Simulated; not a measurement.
# YNi2Ge2, PBE: a self-consistent calculation at fixed positions

Program: an electronic-structure code (development build), plane waves with its own PAW datasets. The cell is a known structure type with other elements put in, then strained and with its atoms displaced. It was generated, and needn't be a real material.

## Input

Lengths are in Å, energies in eV and positions fractional. Keys for the starting density, mixing and convergence are left out.

```yaml
crystal:
  lattice:
    - [0.003523, 4.13133, -0.002688]
    - [4.192857, 0.003523, 0.006928]
    - [2.090125, 2.070555, -4.802356]
  atoms:
    - { symbol: "Y", position: [0.979774, 0.005198, 0.018905] }
    - { symbol: Ni, position: [0.76191, 0.23538, 0.51088] }
    - { symbol: Ni, position: [0.238939, 0.811442, 0.499341] }
    - { symbol: Ge, position: [0.397512, 0.342149, 0.256274] }
    - { symbol: Ge, position: [0.595826, 0.657482, 0.757112] }
kpoints:
  mp_grid: { grid: [5, 5, 4], shift: [0.0, 0.0, 0.0] }
magnetization:
  spin_polarized: false
scf:
  occupations: { method: fermi_dirac }
  lower_state_search: "off"
hamiltonian:
  pseudopotentials: { kind: paw }
  xc: pbe
basis:
  ecutwfc: 420
```

## Result

- Free energy: -24120.8172 eV per cell, -4824.1634 eV per atom (its zero depends on the PAW datasets)
- Energy extrapolated to zero smearing: -24120.7671 eV per cell
- Valence electrons: 75
- k-points at the start of the run: 51
- Spin: not polarised

Electrons near each atom are the smooth valence density's integral over a sphere (radii in Å: Y 1.40, Ni 1.38, Ge 1.40). The spheres may overlap, only waves up to 11 Å⁻¹ are summed, and the values aren't ionic charges.

| Atom | Electrons |
|---|---|
| Y 1 | 8.88 |
| Ni 2 | 17.86 |
| Ni 3 | 17.99 |
| Ge 4 | 13.49 |
| Ge 5 | 13.32 |

Long-wave Fourier components of the smooth valence density, as its integral over the cell times exp(-iG·r), in electrons:

| h k l | d, Å | Re | Im |
|---|---|---|---|
| 0 0 1 | 4.804 | -24.1 | 0.08 |
| 0 1 0 | 3.848 | 1.78 | -1.28 |
| 0 1 1 | 3.838 | -17.7 | 0.82 |
| 1 0 1 | 3.797 | -9.40 | 0.45 |
| 1 0 0 | 3.794 | -8.98 | 0.47 |
| 1 1 1 | 2.945 | -2.17 | 4.37 |
| 1 -1 0 | 2.940 | -2.61 | -2.56 |
| 0 1 -1 | 2.549 | 12.0 | 1.80 |
| 0 1 2 | 2.541 | 17.5 | -2.76 |
| 1 0 2 | 2.533 | 21.8 | -1.60 |
| 1 0 -1 | 2.530 | 13.2 | 1.64 |
| 1 1 0 | 2.513 | 27.5 | -3.29 |
| 1 -1 1 | 2.512 | 21.0 | 2.93 |
| 1 1 2 | 2.509 | 28.9 | -5.87 |

This state isn't known to be the ground state.
